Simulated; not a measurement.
# LuO6RuBa2, r2SCAN0: a self-consistent calculation at fixed positions

Program: an electronic-structure code (development build), plane waves with its own PAW datasets. The cell is strained, with displaced atoms. It was generated, and needn't be a real material.

## Input

Lengths are in Å, energies in eV and positions fractional. Keys for the starting density, mixing and convergence are left out.

```yaml
crystal:
  lattice:
    - [-0.066083, 4.165597, 4.206474]
    - [4.090401, 0.035816, 4.104575]
    - [4.067537, 4.040835, 0.058679]
  atoms:
    - { symbol: Lu, position: [0.988298, 0.965054, 0.030599] }
    - { symbol: O, position: [0.774184, 0.256068, 0.264329] }
    - { symbol: O, position: [0.280836, 0.66994, 0.266581] }
    - { symbol: O, position: [0.238962, 0.761997, 0.706521] }
    - { symbol: O, position: [0.734381, 0.31294, 0.757121] }
    - { symbol: O, position: [0.241088, 0.247847, 0.778852] }
    - { symbol: O, position: [0.733418, 0.725453, 0.257626] }
    - { symbol: Ru, position: [0.500576, 0.465308, 0.507039] }
    - { symbol: Ba, position: [0.206541, 0.317254, 0.208507] }
    - { symbol: Ba, position: [0.777915, 0.755569, 0.745718] }
kpoints:
  mp_grid: { grid: [2, 2, 2], shift: [0, 0, 0] }
magnetization:
  spin_polarized: false
scf:
  occupations: { method: fermi_dirac, width: 0.0198 }
hamiltonian:
  pseudopotentials: { kind: paw }
  xc: r2scan0
basis:
  ecutwfc: 500
```

## Result

The hybrid ran on the mesh above. Its free energy and density were then corrected to a 4×4×4 mesh, by adding the change that an r2SCAN run showed between the two meshes.

- Free energy: -35974.3507 eV per cell, -3597.4351 eV per atom (its zero depends on the PAW datasets)
- Valence electrons: 97
- k-points at the start of the run: 8
- Spin: not polarised

Electrons near each atom are the smooth valence density's integral over a sphere (radii in Å: Lu 1.40, O 0.95, Ru 1.40, Ba 1.40). The spheres may overlap, only waves up to 11 Å⁻¹ are summed, and the values aren't ionic charges.

| Atom | Electrons |
|---|---|
| Lu 1 | 23.34 |
| O 2 | 5.79 |
| O 3 | 5.79 |
| O 4 | 5.73 |
| O 5 | 5.71 |
| O 6 | 5.73 |
| O 7 | 5.79 |
| Ru 8 | 15.71 |
| Ba 9 | 7.46 |
| Ba 10 | 7.40 |

Long-wave Fourier components of the smooth valence density, as its integral over the cell times exp(-iG·r), in electrons:

| h k l | d, Å | Re | Im |
|---|---|---|---|
| 1 0 0 | 4.856 | 10.5 | 1.71 |
| 1 1 1 | 4.753 | 4.87 | -0.06 |
| 0 1 0 | 4.698 | 0.59 | 2.08 |
| 0 0 1 | 4.663 | 7.89 | -3.38 |
| 1 1 0 | 4.124 | 30.0 | 7.50 |
| 0 1 1 | 4.111 | 30.3 | 2.58 |
| 1 0 1 | 4.082 | 31.7 | -3.44 |
| 2 1 1 | 2.959 | 22.9 | 4.10 |
| 1 -1 0 | 2.928 | 24.1 | -2.29 |
| 1 0 -1 | 2.926 | 23.2 | 3.94 |
| 1 2 1 | 2.897 | 20.0 | 6.40 |
| 1 1 2 | 2.866 | 23.9 | 0.23 |
| 0 1 -1 | 2.846 | 21.3 | 2.86 |
| 2 1 0 | 2.523 | 9.21 | 3.93 |

This state isn't known to be the ground state.
